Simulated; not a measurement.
# Rb2Al2F8, a composed functional: a self-consistent calculation at fixed positions

Program: an electronic-structure code (development build), plane waves with its own PAW datasets. The cell matches entry 1000454 of the Crystallography Open Database, at 0.990 times its volume per atom.

## Input

Lengths are in Å, energies in eV and positions fractional. Keys for the starting density, mixing and convergence are left out.

```yaml
crystal:
  lattice:
    - [5.12049916, 0.0, 0.0]
    - [0.0, 5.12049916, 0.0]
    - [0.0, 0.0, 6.27038137]
  atoms:
    - { symbol: Rb, position: [0.0, 0.5, 0.5] }
    - { symbol: Rb, position: [0.5, 0.0, 0.5] }
    - { symbol: Al, position: [0.0, 0.0, 0.0] }
    - { symbol: Al, position: [0.5, 0.5, 0.0] }
    - { symbol: F, position: [0.2801, 0.2199, 0.0] }
    - { symbol: F, position: [0.7801, 0.2801, 0.0] }
    - { symbol: F, position: [0.7199, 0.7801, 0.0] }
    - { symbol: F, position: [0.2199, 0.7199, 0.0] }
    - { symbol: F, position: [0.0, 0.0, 0.2771] }
    - { symbol: F, position: [0.5, 0.5, 0.7229] }
    - { symbol: F, position: [0.0, 0.0, 0.7229] }
    - { symbol: F, position: [0.5, 0.5, 0.2771] }
kpoints:
  mp_grid: { grid: [4, 4, 3], shift: [0.5, 0.5, 0.5] }
magnetization:
  spin_polarized: false
scf:
  occupations: { method: gaussian, width: 0.0403 }
  lower_state_search: "off"
hamiltonian:
  pseudopotentials: { kind: paw }
  xc: { exchange: { b88: 0.51, slater: 0.49 }, correlation: lyp }
basis:
  ecutwfc: 420
```

## Result

- Free energy: -13858.6999 eV per cell, -1154.8917 eV per atom (its zero depends on the PAW datasets)
- Energy extrapolated to zero smearing: -13858.6999 eV per cell
- Valence electrons: 80
- k-points at the start of the run: 6
- Spin: not polarised

Electrons near each atom are the smooth valence density's integral over a sphere (radii in Å: Rb 1.40, Al 1.40, F 0.96). The spheres may overlap, only waves up to 11 Å⁻¹ are summed, and the values aren't ionic charges.

| Atom | Electrons |
|---|---|
| Rb 1 | 7.44 |
| Rb 2 | 7.44 |
| Al 3 | 4.96 |
| Al 4 | 4.96 |
| F 5 | 6.80 |
| F 6 | 6.80 |
| F 7 | 6.80 |
| F 8 | 6.80 |
| F 9 | 6.76 |
| F 10 | 6.76 |
| F 11 | 6.76 |
| F 12 | 6.76 |

Long-wave Fourier components of the smooth valence density, as its integral over the cell times exp(-iG·r), in electrons:

| h k l | d, Å | Re | Im |
|---|---|---|---|
| 0 0 1 | 6.270 | 11.4 | 0.00 |
| 1 1 0 | 3.621 | 14.4 | 0.00 |
| 1 -1 0 | 3.621 | 14.4 | 0.00 |
| 1 1 1 | 3.135 | 5.10 | 0.00 |
| 1 1 -1 | 3.135 | 5.10 | 0.00 |
| 1 -1 1 | 3.135 | 5.10 | 0.00 |
| 1 -1 -1 | 3.135 | 5.10 | 0.00 |
| 0 0 2 | 3.135 | 10.8 | 0.00 |
| 0 2 0 | 2.560 | 8.36 | 0.00 |
| 2 0 0 | 2.560 | 8.36 | 0.00 |
| 0 2 1 | 2.370 | -26.2 | 0.00 |
| 0 2 -1 | 2.370 | -26.2 | 0.00 |
| 2 0 1 | 2.370 | -26.2 | 0.00 |
| 2 0 -1 | 2.370 | -26.2 | 0.00 |

This state isn't known to be the ground state.
